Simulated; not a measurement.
# Si2Ba, PBE: a self-consistent calculation at fixed positions

Program: an electronic-structure code (development build), plane waves with its own PAW datasets. The cell is strained, with displaced atoms. It was generated, and needn't be a real material.

## Input

Lengths are in Å, energies in eV and positions fractional. Keys for the starting density, mixing and convergence are left out.

```yaml
crystal:
  lattice:
    - [2.279162, 3.853473, 0.125743]
    - [-2.115605, 3.759043, -0.026553]
    - [0.167561, 0.063008, 4.907879]
  atoms:
    - { symbol: Si, position: [0.340285, 0.309765, 0.463286] }
    - { symbol: Si, position: [0.655464, 0.668879, 0.465285] }
    - { symbol: Ba, position: [0.016624, 0.958667, 0.996886] }
kpoints:
  mp_grid: { grid: [5, 5, 4], shift: [0.0, 0.5, 0.0] }
magnetization:
  spin_polarized: false
scf:
  occupations: { method: fermi_dirac }
  lower_state_search: "off"
hamiltonian:
  pseudopotentials: { kind: paw }
  xc: pbe
basis:
  ecutwfc: 420
```

## Result

- Free energy: -7221.9592 eV per cell, -2407.3197 eV per atom (its zero depends on the PAW datasets)
- Energy extrapolated to zero smearing: -7221.9333 eV per cell
- Valence electrons: 18
- k-points at the start of the run: 51
- Spin: not polarised

Electrons near each atom are the smooth valence density's integral over a sphere (radii in Å: Si 1.40, Ba 1.40). The spheres may overlap, only waves up to 11 Å⁻¹ are summed, and the values aren't ionic charges.

| Atom | Electrons |
|---|---|
| Si 1 | 3.20 |
| Si 2 | 3.20 |
| Ba 3 | 7.40 |

Long-wave Fourier components of the smooth valence density, as its integral over the cell times exp(-iG·r), in electrons:

| h k l | d, Å | Re | Im |
|---|---|---|---|
| 0 0 1 | 4.898 | 1.51 | -1.00 |
| 1 0 0 | 3.869 | 2.90 | -0.55 |
| 1 1 0 | 3.803 | 2.91 | 0.60 |
| 0 1 0 | 3.732 | 3.09 | 1.13 |
| 1 0 1 | 3.148 | 5.00 | 0.01 |
| 1 1 1 | 3.039 | 4.55 | 0.97 |
| 0 1 -1 | 3.037 | 4.32 | 0.66 |
| 1 1 -1 | 2.970 | 4.35 | 0.28 |
| 1 0 -1 | 2.935 | 4.28 | -0.64 |
| 0 1 1 | 2.904 | 3.81 | 1.12 |
| 0 0 2 | 2.449 | 2.71 | 0.39 |
| 2 1 0 | 2.235 | 2.09 | 0.12 |
| 1 -1 0 | 2.192 | 1.72 | -0.55 |
| 1 2 0 | 2.156 | 1.50 | 0.59 |

This state isn't known to be the ground state.
